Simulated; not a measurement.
# InKRb2F6, PBE: a self-consistent calculation at fixed positions

Program: an electronic-structure code (development build), plane waves with its own PAW datasets. The cell matches entry 1529482 of the Crystallography Open Database, at 1.007 times its volume per atom.

## Input

Lengths are in Å, energies in eV and positions fractional. Keys for the starting density, mixing and convergence are left out.

```yaml
crystal:
  lattice:
    - [0.0, 4.556287, 4.556287]
    - [4.556287, 0.0, 4.556287]
    - [4.556287, 4.556287, 0.0]
  atoms:
    - { symbol: In, position: [0.0, 0.0, 0.0] }
    - { symbol: K, position: [0.5, 0.5, 0.5] }
    - { symbol: Rb, position: [0.25, 0.25, 0.25] }
    - { symbol: Rb, position: [0.75, 0.75, 0.75] }
    - { symbol: F, position: [0.228, 0.228, 0.772] }
    - { symbol: F, position: [0.772, 0.772, 0.228] }
    - { symbol: F, position: [0.772, 0.228, 0.228] }
    - { symbol: F, position: [0.228, 0.772, 0.772] }
    - { symbol: F, position: [0.228, 0.772, 0.228] }
    - { symbol: F, position: [0.772, 0.228, 0.772] }
kpoints:
  mp_grid: { grid: [4, 4, 4], shift: [0.0, 0.0, 0.0] }
magnetization:
  spin_polarized: false
scf:
  occupations: { method: fermi_dirac }
  lower_state_search: "off"
hamiltonian:
  pseudopotentials: { kind: paw }
  xc: pbe
basis:
  ecutwfc: 420
```

## Result

- Free energy: -18531.0071 eV per cell, -1853.1007 eV per atom (its zero depends on the PAW datasets)
- Energy extrapolated to zero smearing: -18531.0071 eV per cell
- Valence electrons: 82
- k-points at the start of the run: 8
- Spin: not polarised

Electrons near each atom are the smooth valence density's integral over a sphere (radii in Å: In 1.40, K 1.40, Rb 1.40, F 0.96). The spheres may overlap, only waves up to 11 Å⁻¹ are summed, and the values aren't ionic charges.

| Atom | Electrons |
|---|---|
| In 1 | 11.75 |
| K 2 | 7.95 |
| Rb 3 | 7.44 |
| Rb 4 | 7.44 |
| F 5 | 6.71 |
| F 6 | 6.71 |
| F 7 | 6.71 |
| F 8 | 6.71 |
| F 9 | 6.71 |
| F 10 | 6.71 |

Long-wave Fourier components of the smooth valence density, as its integral over the cell times exp(-iG·r), in electrons:

| h k l | d, Å | Re | Im |
|---|---|---|---|
| 0 0 1 | 5.261 | 8.62 | 0.00 |
| 0 1 0 | 5.261 | 8.62 | 0.00 |
| 1 0 0 | 5.261 | 8.62 | 0.00 |
| 1 1 1 | 5.261 | 8.62 | 0.00 |
| 0 1 1 | 4.556 | 17.6 | 0.00 |
| 1 0 1 | 4.556 | 17.6 | 0.00 |
| 1 1 0 | 4.556 | 17.6 | 0.00 |
| 0 1 -1 | 3.222 | 11.8 | 0.00 |
| 1 0 -1 | 3.222 | 11.8 | 0.00 |
| 1 1 2 | 3.222 | 11.8 | 0.00 |
| 1 2 1 | 3.222 | 11.8 | 0.00 |
| 1 -1 0 | 3.222 | 11.8 | 0.00 |
| 2 1 1 | 3.222 | 11.8 | 0.00 |
| 0 1 2 | 2.748 | 0.94 | 0.00 |

This state isn't known to be the ground state.
